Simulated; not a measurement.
# Sc2Ga2, a composed functional: a self-consistent calculation at fixed positions

Program: an electronic-structure code (development build), plane waves with its own PAW datasets. The cell is strained, with displaced atoms. It was generated, and needn't be a real material.

## Input

Lengths are in Å, energies in eV and positions fractional. Keys for the starting density, mixing and convergence are left out.

```yaml
crystal:
  lattice:
    - [4.043022, -0.006901, -0.000331]
    - [2.030265, -5.155264, -0.00145]
    - [0.000321, -0.00098, -3.91767]
  atoms:
    - { symbol: Sc, position: [0.116458, 0.757716, 0.695611] }
    - { symbol: Sc, position: [0.858974, 0.239002, 0.285571] }
    - { symbol: Ga, position: [0.404034, 0.159818, 0.819993] }
    - { symbol: Ga, position: [0.56889, 0.882395, 0.148315] }
kpoints:
  mp_grid: { grid: [5, 4, 5], shift: [0.5, 0.5, 0.0] }
magnetization:
  spin_polarized: false
scf:
  occupations: { method: fermi_dirac, width: 0.0225 }
  lower_state_search: "off"
hamiltonian:
  pseudopotentials: { kind: paw }
  xc: { exchange: { rpbe: 0.35, rpw86: 0.65 }, correlation: lyp }
basis:
  ecutwfc: 420
```

## Result

- Free energy: -11911.3231 eV per cell, -2977.8308 eV per atom (its zero depends on the PAW datasets)
- Energy extrapolated to zero smearing: -11911.3189 eV per cell
- Valence electrons: 48
- k-points at the start of the run: 50
- Spin: not polarised

Electrons near each atom are the smooth valence density's integral over a sphere (radii in Å: Sc 1.40, Ga 1.40). The spheres may overlap, only waves up to 11 Å⁻¹ are summed, and the values aren't ionic charges.

| Atom | Electrons |
|---|---|
| Sc 1 | 9.50 |
| Sc 2 | 9.56 |
| Ga 3 | 12.76 |
| Ga 4 | 12.77 |

Long-wave Fourier components of the smooth valence density, as its integral over the cell times exp(-iG·r), in electrons:

| h k l | d, Å | Re | Im |
|---|---|---|---|
| 0 1 0 | 5.152 | 15.6 | -1.93 |
| 0 0 1 | 3.918 | 6.40 | 0.81 |
| 1 1 0 | 3.768 | -7.71 | 1.93 |
| 1 0 0 | 3.759 | -7.33 | -0.70 |
| 0 1 1 | 3.119 | 5.78 | -1.51 |
| 0 1 -1 | 3.118 | 6.24 | 0.86 |
| 1 1 1 | 2.716 | -22.9 | -2.11 |
| 1 1 -1 | 2.715 | 1.57 | 0.58 |
| 1 0 -1 | 2.712 | -25.3 | 0.05 |
| 1 0 1 | 2.712 | 5.40 | 0.72 |
| 1 2 0 | 2.622 | -12.2 | 0.38 |
| 1 -1 0 | 2.613 | -10.5 | -1.15 |
| 0 2 0 | 2.576 | -13.7 | 0.53 |
| 1 2 1 | 2.179 | -19.8 | 0.32 |

This state isn't known to be the ground state.
